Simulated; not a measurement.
# SnCu2Br6, a composed functional: a self-consistent calculation at fixed positions

Program: an electronic-structure code (development build), plane waves with its own PAW datasets. The cell is a known structure type with other elements put in, then strained and with its atoms displaced. It was generated, and needn't be a real material.

## Input

Lengths are in Å, energies in eV and positions fractional. Keys for the starting density, mixing and convergence are left out.

```yaml
crystal:
  lattice:
    - [-0.098764, 5.241853, 5.234501]
    - [5.092161, 0.009392, 5.126344]
    - [5.002905, 5.04444, 0.098648]
  atoms:
    - { symbol: Sn, position: [0.975752, 0.001732, 0.996969] }
    - { symbol: Cu, position: [0.265328, 0.224766, 0.250687] }
    - { symbol: Cu, position: [0.772017, 0.718278, 0.74257] }
    - { symbol: Br, position: [0.764176, 0.219685, 0.256705] }
    - { symbol: Br, position: [0.225148, 0.771578, 0.259989] }
    - { symbol: Br, position: [0.239867, 0.723461, 0.786902] }
    - { symbol: Br, position: [0.764661, 0.229813, 0.783048] }
    - { symbol: Br, position: [0.226676, 0.249633, 0.781007] }
    - { symbol: Br, position: [0.762168, 0.756726, 0.248112] }
kpoints:
  mp_grid: { grid: [3, 3, 3], shift: [0.0, 0.5, 0.5] }
magnetization:
  spin_polarized: false
scf:
  occupations: { method: fermi_dirac }
  lower_state_search: "off"
hamiltonian:
  pseudopotentials: { kind: paw }
  xc: { exchange: { rpw86: 0.63, rpbe: 0.37 }, correlation: lyp }
basis:
  ecutwfc: 420
```

## Result

- Free energy: -36186.1429 eV per cell, -4020.6825 eV per atom (its zero depends on the PAW datasets)
- Energy extrapolated to zero smearing: -36186.1293 eV per cell
- Valence electrons: 94
- k-points at the start of the run: 14
- Spin: not polarised

Electrons near each atom are the smooth valence density's integral over a sphere (radii in Å: Sn 1.40, Cu 1.40, Br 1.40). The spheres may overlap, only waves up to 11 Å⁻¹ are summed, and the values aren't ionic charges.

| Atom | Electrons |
|---|---|
| Sn 1 | 12.79 |
| Cu 2 | 17.71 |
| Cu 3 | 17.71 |
| Br 4 | 6.16 |
| Br 5 | 6.06 |
| Br 6 | 6.11 |
| Br 7 | 6.34 |
| Br 8 | 6.07 |
| Br 9 | 6.20 |

Long-wave Fourier components of the smooth valence density, as its integral over the cell times exp(-iG·r), in electrons:

| h k l | d, Å | Re | Im |
|---|---|---|---|
| 1 0 0 | 6.069 | 15.9 | 1.69 |
| 1 1 1 | 5.915 | 13.8 | 1.70 |
| 0 1 0 | 5.902 | 12.8 | -0.20 |
| 0 0 1 | 5.766 | 13.6 | -0.25 |
| 1 0 1 | 5.133 | -12.4 | 4.09 |
| 1 1 0 | 5.128 | -12.7 | 1.32 |
| 0 1 1 | 5.094 | -12.0 | -9.68 |
| 2 1 1 | 3.703 | 32.5 | 2.87 |
| 1 -1 0 | 3.684 | 31.6 | -5.99 |
| 1 0 -1 | 3.615 | 32.5 | -3.73 |
| 1 2 1 | 3.613 | 31.6 | 7.79 |
| 0 1 -1 | 3.557 | 32.1 | 5.38 |
| 1 1 2 | 3.551 | 32.5 | 6.28 |
| 2 0 1 | 3.160 | 6.59 | 2.84 |

This state isn't known to be the ground state.
